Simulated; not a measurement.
# C2H4Br2F2, r2SCAN: a self-consistent calculation at fixed positions

Program: an electronic-structure code (development build), plane waves with its own PAW datasets. The cell is a known structure type with other elements put in, then strained and with its atoms displaced. It was generated, and needn't be a real material.

## Input

Lengths are in Å, energies in eV and positions fractional. Keys for the starting density, mixing and convergence are left out.

```yaml
crystal:
  lattice:
    - [6.935998, 0.16185, 0.046319]
    - [0.099194, 4.240984, -0.106072]
    - [-1.574907, -0.159481, 4.77801]
  atoms:
    - { symbol: C, position: [0.191454, 0.855077, 0.348077] }
    - { symbol: C, position: [0.81348, 0.358418, 0.661885] }
    - { symbol: H, position: [0.154839, 0.605307, 0.294696] }
    - { symbol: H, position: [0.850059, 0.108211, 0.708464] }
    - { symbol: H, position: [0.267834, 0.89907, 0.572199] }
    - { symbol: H, position: [0.731126, 0.398699, 0.420012] }
    - { symbol: Br, position: [0.372572, 0.990878, 0.170993] }
    - { symbol: Br, position: [0.630071, 0.502188, 0.837131] }
    - { symbol: F, position: [0.010178, 0.04755, 0.269718] }
    - { symbol: F, position: [0.990241, 0.542237, 0.735012] }
kpoints:
  mp_grid: { grid: [3, 4, 4], shift: [0.5, 0.5, 0.5] }
magnetization:
  spin_polarized: false
scf:
  occupations: { method: fermi_dirac, width: 0.0332 }
  lower_state_search: "off"
hamiltonian:
  pseudopotentials: { kind: paw }
  xc: r2scan
basis:
  ecutwfc: 500
```

## Result

- Free energy: -7771.5538 eV per cell, -777.1554 eV per atom (its zero depends on the PAW datasets)
- Energy extrapolated to zero smearing: -7771.5538 eV per cell
- Valence electrons: 40
- k-points at the start of the run: 24
- Spin: not polarised

Electrons near each atom are the smooth valence density's integral over a sphere (radii in Å: C 1.06, H 0.66, Br 1.40, F 0.96). The spheres may overlap, only waves up to 11 Å⁻¹ are summed, and the values aren't ionic charges.

| Atom | Electrons |
|---|---|
| C 1 | 4.52 |
| C 2 | 4.51 |
| H 3 | 0.87 |
| H 4 | 0.86 |
| H 5 | 0.88 |
| H 6 | 0.77 |
| Br 7 | 6.28 |
| Br 8 | 6.36 |
| F 9 | 6.79 |
| F 10 | 6.80 |

Long-wave Fourier components of the smooth valence density, as its integral over the cell times exp(-iG·r), in electrons:

| h k l | d, Å | Re | Im |
|---|---|---|---|
| 1 0 0 | 6.600 | 8.69 | 0.00 |
| 0 0 1 | 4.784 | -1.83 | -0.03 |
| 1 0 -1 | 4.597 | 5.99 | 0.10 |
| 0 1 0 | 4.233 | -0.12 | 0.14 |
| 1 1 0 | 3.611 | 5.18 | -9.69 |
| 1 -1 0 | 3.518 | -5.36 | -8.57 |
| 1 0 1 | 3.410 | -13.9 | 0.53 |
| 2 0 0 | 3.300 | 5.57 | 0.08 |
| 0 1 -1 | 3.254 | -0.95 | 17.3 |
| 1 1 -1 | 3.227 | -1.35 | 7.25 |
| 2 0 -1 | 3.213 | 1.43 | -0.13 |
| 0 1 1 | 3.093 | 0.16 | -16.4 |
| 1 -1 -1 | 3.012 | 1.04 | 7.22 |
| 1 -1 1 | 2.684 | 3.85 | -6.81 |

This state isn't known to be the ground state.
